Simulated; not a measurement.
# Ag8Se4, PBE: a self-consistent calculation at fixed positions

Program: an electronic-structure code (development build), plane waves with its own PAW datasets. The cell is a known structure type with other elements put in, at an estimated volume. It was generated, and needn't be a real material.

## Input

Lengths are in Å, energies in eV and positions fractional. Keys for the starting density, mixing and convergence are left out.

```yaml
crystal:
  lattice:
    - [4.317055, 0.0, 0.0]
    - [0.0, 7.075316, 0.0]
    - [-1.339818, 0.0, 7.913073]
  atoms:
    - { symbol: Ag, position: [0.285, 0.32, 0.435] }
    - { symbol: Ag, position: [0.215, 0.82, 0.065] }
    - { symbol: Ag, position: [0.715, 0.68, 0.565] }
    - { symbol: Ag, position: [0.785, 0.18, 0.935] }
    - { symbol: Ag, position: [0.758, 0.015, 0.305] }
    - { symbol: Ag, position: [0.742, 0.515, 0.195] }
    - { symbol: Ag, position: [0.242, 0.985, 0.695] }
    - { symbol: Ag, position: [0.258, 0.485, 0.805] }
    - { symbol: Se, position: [0.359, 0.239, 0.134] }
    - { symbol: Se, position: [0.141, 0.739, 0.366] }
    - { symbol: Se, position: [0.641, 0.761, 0.866] }
    - { symbol: Se, position: [0.859, 0.261, 0.634] }
kpoints:
  mp_grid: { grid: [4, 3, 3], shift: [0.0, 0.0, 0.0] }
magnetization:
  spin_polarized: false
scf:
  occupations: { method: fermi_dirac, width: 0.1039 }
  lower_state_search: "off"
hamiltonian:
  pseudopotentials: { kind: paw }
  xc: pbe
basis:
  ecutwfc: 420
```

## Result

- Free energy: -82600.9656 eV per cell, -6883.4138 eV per atom (its zero depends on the PAW datasets)
- Energy extrapolated to zero smearing: -82600.9608 eV per cell
- Valence electrons: 216
- k-points at the start of the run: 14
- Spin: not polarised

Electrons near each atom are the smooth valence density's integral over a sphere (radii in Å: Ag 1.40, Se 1.40). The spheres may overlap, only waves up to 11 Å⁻¹ are summed, and the values aren't ionic charges.

| Atom | Electrons |
|---|---|
| Ag 1 | 18.04 |
| Ag 2 | 18.04 |
| Ag 3 | 18.04 |
| Ag 4 | 18.04 |
| Ag 5 | 18.02 |
| Ag 6 | 18.02 |
| Ag 7 | 18.02 |
| Ag 8 | 18.02 |
| Se 9 | 15.13 |
| Se 10 | 15.13 |
| Se 11 | 15.13 |
| Se 12 | 15.13 |

Long-wave Fourier components of the smooth valence density, as the integral over the cell of the density times exp(-iG·r), in electrons:

| h k l | d, Å | Re | Im |
|---|---|---|---|
| 0 1 1 | 5.274 | 6.08 | 0.00 |
| 0 1 -1 | 5.274 | 6.08 | 0.00 |
| 1 0 -1 | 4.040 | -14.1 | 0.00 |
| 0 0 2 | 3.957 | -10.9 | 0.00 |
| 1 1 0 | 3.647 | 5.99 | 0.00 |
| 1 -1 0 | 3.647 | 5.99 | 0.00 |
| 0 2 0 | 3.538 | -28.0 | 0.00 |
| 1 0 1 | 3.512 | -6.63 | 0.00 |
| 1 1 -1 | 3.509 | -7.63 | 0.00 |
| 1 -1 -1 | 3.509 | 7.63 | 0.00 |
| 0 1 2 | 3.453 | -7.01 | 0.00 |
| 0 1 -2 | 3.453 | 7.01 | 0.00 |
| 0 2 1 | 3.230 | 2.24 | 0.00 |
| 0 2 -1 | 3.230 | -2.24 | 0.00 |

This state isn't known to be the ground state.
